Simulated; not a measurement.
# Ag3Ca3Si3, a composed functional: a self-consistent calculation at fixed positions

Program: an electronic-structure code (development build), plane waves with its own PAW datasets. The cell is a known structure type with other elements put in, then strained and with its atoms displaced. It was generated, and needn't be a real material.

## Input

Lengths are in Å, energies in eV and positions fractional. Keys for the starting density, mixing and convergence are left out.

```yaml
crystal:
  lattice:
    - [7.078586, 0.025213, 0.098557]
    - [-3.517458, 5.986197, -0.152817]
    - [0.058417, -0.070864, 4.192168]
  atoms:
    - { symbol: Ag, position: [0.287464, 0.07452, 0.972861] }
    - { symbol: Ag, position: [0.753232, 0.785946, 0.985274] }
    - { symbol: Ag, position: [0.972897, 0.244187, 0.069324] }
    - { symbol: Ca, position: [0.656373, 0.089271, 0.452072] }
    - { symbol: Ca, position: [0.442396, 0.379075, 0.57396] }
    - { symbol: Ca, position: [0.999919, 0.578961, 0.421422] }
    - { symbol: Si, position: [0.393938, 0.720747, 0.063393] }
    - { symbol: Si, position: [0.720583, 0.345055, 0.016327] }
    - { symbol: Si, position: [0.006387, 0.95633, 0.548468] }
kpoints:
  mp_grid: { grid: [3, 3, 4], shift: [0.5, 0.0, 0.5] }
magnetization:
  spin_polarized: false
scf:
  occupations: { method: fermi_dirac }
  lower_state_search: "off"
hamiltonian:
  pseudopotentials: { kind: paw }
  xc: { exchange: b88, correlation: none }
basis:
  ecutwfc: 420
```

## Result

- Free energy: -29886.0170 eV per cell, -3320.6686 eV per atom (its zero depends on the PAW datasets)
- Energy extrapolated to zero smearing: -29885.9325 eV per cell
- Valence electrons: 99
- k-points at the start of the run: 18
- Spin: not polarised

Electrons near each atom are the smooth valence density's integral over a sphere (radii in Å: Ag 1.40, Ca 1.40, Si 1.40). The spheres may overlap, only waves up to 11 Å⁻¹ are summed, and the values aren't ionic charges.

| Atom | Electrons |
|---|---|
| Ag 1 | 18.23 |
| Ag 2 | 18.31 |
| Ag 3 | 18.39 |
| Ca 4 | 8.88 |
| Ca 5 | 8.65 |
| Ca 6 | 8.80 |
| Si 7 | 3.23 |
| Si 8 | 3.82 |
| Si 9 | 3.40 |

Long-wave Fourier components of the smooth valence density, as its integral over the cell times exp(-iG·r), in electrons:

| h k l | d, Å | Re | Im |
|---|---|---|---|
| 1 0 0 | 6.116 | 9.12 | 8.44 |
| 1 -1 0 | 6.073 | 10.3 | -0.47 |
| 0 1 0 | 5.996 | 13.9 | -13.0 |
| 0 0 1 | 4.189 | 26.5 | -5.20 |
| 2 -1 0 | 3.538 | -27.3 | 15.8 |
| 1 -1 1 | 3.517 | 26.0 | 15.6 |
| 1 1 0 | 3.492 | -18.3 | -7.18 |
| 0 1 -1 | 3.491 | 20.3 | -3.08 |
| 1 -2 0 | 3.469 | 0.11 | -15.1 |
| 1 0 1 | 3.467 | 13.9 | -9.58 |
| 1 0 -1 | 3.445 | 5.13 | 10.2 |
| 1 -1 -1 | 3.384 | 8.07 | -5.40 |
| 0 1 1 | 3.380 | 13.4 | 0.61 |
| 2 0 0 | 3.058 | -4.20 | 9.63 |

This state isn't known to be the ground state.
